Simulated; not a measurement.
# Lu2Fe2Se6, LDA: a self-consistent calculation at fixed positions

Program: an electronic-structure code (development build), plane waves with its own PAW datasets. The cell is a known structure type with other elements put in, at an estimated volume. It was generated, and needn't be a real material.

## Input

Lengths are in Å, energies in eV and positions fractional. Keys for the starting density, mixing and convergence are left out.

```yaml
crystal:
  lattice:
    - [3.980646, 0.0, 0.0]
    - [1.990323, -6.161088, 0.0]
    - [0.0, 0.0, -9.201682]
  atoms:
    - { symbol: Lu, position: [0.75579, 0.48842, 0.75] }
    - { symbol: Lu, position: [0.24421, 0.51158, 0.25] }
    - { symbol: Fe, position: [0.0, 0.0, 0.0] }
    - { symbol: Fe, position: [0.0, 0.0, 0.5] }
    - { symbol: Se, position: [0.35775, 0.2845, 0.94392] }
    - { symbol: Se, position: [0.64225, 0.7155, 0.44392] }
    - { symbol: Se, position: [0.64225, 0.7155, 0.05608] }
    - { symbol: Se, position: [0.35775, 0.2845, 0.55608] }
    - { symbol: Se, position: [0.08329, 0.83342, 0.75] }
    - { symbol: Se, position: [0.91671, 0.16658, 0.25] }
kpoints:
  mp_grid: { grid: [5, 3, 2], shift: [0.5, 0.0, 0.5] }
magnetization:
  spin_polarized: false
scf:
  occupations: { method: fermi_dirac }
  lower_state_search: "off"
hamiltonian:
  pseudopotentials: { kind: paw }
  xc: lda
basis:
  ecutwfc: 420
```

## Result

- Free energy: -70132.0394 eV per cell, -7013.2039 eV per atom (its zero depends on the PAW datasets)
- Energy extrapolated to zero smearing: -70131.8312 eV per cell
- Valence electrons: 178
- k-points at the start of the run: 8
- Spin: not polarised

Electrons near each atom are the smooth valence density's integral over a sphere (radii in Å: Lu 1.40, Fe 1.40, Se 1.40). The spheres may overlap, only waves up to 11 Å⁻¹ are summed, and the values aren't ionic charges.

| Atom | Electrons |
|---|---|
| Lu 1 | 22.73 |
| Lu 2 | 22.73 |
| Fe 3 | 15.33 |
| Fe 4 | 15.33 |
| Se 5 | 14.92 |
| Se 6 | 14.92 |
| Se 7 | 14.92 |
| Se 8 | 14.92 |
| Se 9 | 14.98 |
| Se 10 | 14.98 |

Long-wave Fourier components of the smooth valence density, as its integral over the cell times exp(-iG·r), in electrons:

| h k l | d, Å | Re | Im |
|---|---|---|---|
| 0 1 0 | 6.161 | -13.3 | 0.00 |
| 0 1 1 | 5.120 | -2.29 | 0.00 |
| 0 1 -1 | 5.120 | 2.29 | 0.00 |
| 0 0 2 | 4.601 | -0.17 | 0.00 |
| 1 0 0 | 3.788 | 17.2 | 0.00 |
| 1 1 0 | 3.788 | 17.2 | 0.00 |
| 0 1 2 | 3.686 | 42.8 | 0.00 |
| 0 1 -2 | 3.686 | 42.8 | 0.00 |
| 1 0 1 | 3.503 | -12.3 | 0.00 |
| 1 0 -1 | 3.503 | 12.3 | 0.00 |
| 1 1 1 | 3.503 | 12.3 | 0.00 |
| 1 1 -1 | 3.503 | -12.3 | 0.00 |
| 0 2 0 | 3.080 | 6.39 | 0.00 |
| 1 0 2 | 2.924 | -17.6 | 0.00 |

This state isn't known to be the ground state.
